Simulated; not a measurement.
# Nb2OsBr6, a composed functional: a self-consistent calculation at fixed positions

Program: an electronic-structure code (development build), plane waves with its own PAW datasets. The cell is a known structure type with other elements put in, at an estimated volume. It was generated, and needn't be a real material.

## Input

Lengths are in Å, energies in eV and positions fractional. Keys for the starting density, mixing and convergence are left out.

```yaml
crystal:
  lattice:
    - [0.0, 4.842658, 4.842658]
    - [4.842658, 0.0, 4.842658]
    - [4.842658, 4.842658, 0.0]
  atoms:
    - { symbol: Nb, position: [0.25, 0.25, 0.25] }
    - { symbol: Nb, position: [0.75, 0.75, 0.75] }
    - { symbol: Os, position: [0.0, 0.0, 0.0] }
    - { symbol: Br, position: [0.756, 0.244, 0.244] }
    - { symbol: Br, position: [0.244, 0.756, 0.244] }
    - { symbol: Br, position: [0.244, 0.756, 0.756] }
    - { symbol: Br, position: [0.756, 0.244, 0.756] }
    - { symbol: Br, position: [0.244, 0.244, 0.756] }
    - { symbol: Br, position: [0.756, 0.756, 0.244] }
kpoints:
  mp_grid: { grid: [3, 3, 3], shift: [0.0, 0.0, 0.0] }
magnetization:
  spin_polarized: false
scf:
  occupations: { method: fermi_dirac }
  lower_state_search: "off"
hamiltonian:
  pseudopotentials: { kind: paw }
  xc:
    exchange: { pbe: { weight: 1.0, kappa: 1.29, mu: 0.1413 } }
    correlation: lyp
basis:
  ecutwfc: 420
```

## Result

- Free energy: -36701.5190 eV per cell, -4077.9466 eV per atom (its zero depends on the PAW datasets)
- Energy extrapolated to zero smearing: -36701.2562 eV per cell
- Valence electrons: 84
- k-points at the start of the run: 4
- Spin: not polarised

Electrons near each atom are the smooth valence density's integral over a sphere (radii in Å: Nb 1.40, Os 1.40, Br 1.40). The spheres may overlap, only waves up to 11 Å⁻¹ are summed, and the values aren't ionic charges.

| Atom | Electrons |
|---|---|
| Nb 1 | 10.83 |
| Nb 2 | 10.83 |
| Os 3 | 15.46 |
| Br 4 | 6.19 |
| Br 5 | 6.19 |
| Br 6 | 6.19 |
| Br 7 | 6.19 |
| Br 8 | 6.19 |
| Br 9 | 6.19 |

Long-wave Fourier components of the smooth valence density, as its integral over the cell times exp(-iG·r), in electrons:

| h k l | d, Å | Re | Im |
|---|---|---|---|
| 0 0 1 | 5.592 | 14.6 | 0.00 |
| 0 1 0 | 5.592 | 14.6 | 0.00 |
| 1 0 0 | 5.592 | 14.6 | 0.00 |
| 1 1 1 | 5.592 | 14.6 | 0.00 |
| 0 1 1 | 4.843 | 3.25 | 0.00 |
| 1 0 1 | 4.843 | 3.25 | 0.00 |
| 1 1 0 | 4.843 | 3.25 | 0.00 |
| 0 1 -1 | 3.424 | 18.5 | 0.00 |
| 1 0 -1 | 3.424 | 18.5 | 0.00 |
| 1 1 2 | 3.424 | 18.5 | 0.00 |
| 1 2 1 | 3.424 | 18.5 | 0.00 |
| 1 -1 0 | 3.424 | 18.5 | 0.00 |
| 2 1 1 | 3.424 | 18.5 | 0.00 |
| 1 1 -1 | 2.920 | 8.74 | 0.00 |

This state isn't known to be the ground state.
